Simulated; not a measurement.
# Cs, r2SCAN: a self-consistent calculation at fixed positions

Program: an electronic-structure code (development build), plane waves with its own PAW datasets. The system is an isolated atom, molecule or cluster in a periodic box.

## Input

Lengths are in Å, energies in eV and positions fractional. Keys for the starting density, mixing and convergence are left out.

```yaml
crystal:
  lattice:
    - [9.465456, 0.0, 0.0]
    - [0.0, 9.848208, 0.0]
    - [0.0, 0.0, 11.74418]
  atoms:
    - { symbol: Cs, position: [0.470173, 0.182651, 0.66151] }
kpoints:
  mp_grid: { grid: [1, 1, 1], shift: [0.0, 0.0, 0.0] }
magnetization:
  spin_polarized: false
scf:
  occupations: { method: fermi_dirac, width: 0.0199 }
  lower_state_search: "off"
hamiltonian:
  pseudopotentials: { kind: paw }
  xc: r2scan
basis:
  ecutwfc: 500
```

## Result

- Free energy: -5685.2183 eV per cell, -5685.2183 eV per atom (its zero depends on the PAW datasets)
- Energy extrapolated to zero smearing: -5685.2045 eV per cell
- Valence electrons: 9
- k-points at the start of the run: 1
- Spin: not polarised

Electrons near each atom are the smooth valence density's integral over a sphere (radii in Å: Cs 1.40). The spheres may overlap, only waves up to 11 Å⁻¹ are summed, and the values aren't ionic charges.

| Atom | Electrons |
|---|---|
| Cs 1 | 6.65 |

Long-wave Fourier components of the smooth valence density, as its integral over the cell times exp(-iG·r), in electrons:

| h k l | d, Å | Re | Im |
|---|---|---|---|
| 0 0 1 | 11.744 | -4.27 | 6.86 |
| 0 1 0 | 9.848 | 3.15 | -6.99 |
| 1 0 0 | 9.466 | -7.43 | -1.41 |
| 0 1 1 | 7.546 | 3.95 | 5.87 |
| 0 1 -1 | 7.546 | -7.02 | 0.94 |
| 1 0 1 | 7.370 | 4.73 | -5.15 |
| 1 0 -1 | 7.370 | 2.52 | 6.53 |
| 1 1 0 | 6.824 | -3.87 | 5.53 |
| 1 -1 0 | 6.824 | -1.58 | -6.56 |
| 1 1 1 | 5.901 | -2.48 | -5.79 |
| 1 1 -1 | 5.901 | 6.29 | 0.34 |
| 1 -1 1 | 5.901 | 5.98 | 1.98 |
| 1 -1 -1 | 5.901 | -4.42 | 4.48 |
| 0 0 2 | 5.872 | -2.82 | -5.70 |

This state isn't known to be the ground state.
